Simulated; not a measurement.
# Cu3Pt, HSE06: a self-consistent calculation at fixed positions

Program: an electronic-structure code (development build), plane waves with its own PAW datasets. The cell is a known structure type with other elements put in, then strained and with its atoms displaced. It was generated, and needn't be a real material.

## Input

Lengths are in Å, energies in eV and positions fractional. Keys for the starting density, mixing and convergence are left out.

```yaml
crystal:
  lattice:
    - [3.654492, -0.058866, -0.036766]
    - [-0.058866, 3.670697, -0.020911]
    - [-0.036766, -0.020911, 3.546641]
  atoms:
    - { symbol: Cu, position: [0.999363, 0.512768, 0.462218] }
    - { symbol: Cu, position: [0.532255, 0.987263, 0.497556] }
    - { symbol: Cu, position: [0.525365, 0.462342, 0.995361] }
    - { symbol: Pt, position: [0.999628, 0.040046, 0.990713] }
kpoints:
  mp_grid: { grid: [3, 3, 3], shift: [0, 0, 0] }
magnetization:
  spin_polarized: false
scf:
  occupations: { method: fermi_dirac }
hamiltonian:
  pseudopotentials: { kind: paw }
  xc: hse06
basis:
  ecutwfc: 420
```

## Result

The hybrid ran on the mesh above. Its free energy and density were then corrected to a 5×5×5 mesh, by adding the change that a PBE run showed between the two meshes.

- Free energy: -32397.7281 eV per cell, -8099.4320 eV per atom (its zero depends on the PAW datasets)
- Valence electrons: 75
- k-points at the start of the run: 14
- Spin: not polarised

Electrons near each atom are the smooth valence density's integral over a sphere (radii in Å: Cu 1.40, Pt 1.40). The spheres may overlap, only waves up to 11 Å⁻¹ are summed, and the values aren't ionic charges.

| Atom | Electrons |
|---|---|
| Cu 1 | 19.08 |
| Cu 2 | 19.05 |
| Cu 3 | 19.12 |
| Pt 4 | 17.39 |

Long-wave Fourier components of the smooth valence density, as its integral over the cell times exp(-iG·r), in electrons:

| h k l | d, Å | Re | Im |
|---|---|---|---|
| 0 1 0 | 3.669 | -2.99 | -4.37 |
| 1 0 0 | 3.652 | -2.52 | 5.79 |
| 0 0 1 | 3.546 | -2.73 | -2.74 |
| 1 -1 0 | 2.631 | -5.01 | -0.22 |
| 1 0 -1 | 2.571 | -4.04 | 2.23 |
| 0 1 -1 | 2.565 | -5.12 | -10.7 |
| 1 1 0 | 2.548 | -4.53 | 1.46 |
| 0 1 1 | 2.534 | -4.16 | -4.45 |
| 1 0 1 | 2.518 | -4.12 | -3.41 |
| 1 -1 -1 | 2.119 | 40.9 | -8.88 |
| 1 -1 1 | 2.107 | 40.4 | -1.51 |
| 1 1 -1 | 2.092 | 41.3 | -6.78 |
| 1 1 1 | 2.047 | 41.1 | 0.60 |
| 0 2 0 | 1.835 | 35.2 | 2.24 |

This state isn't known to be the ground state.
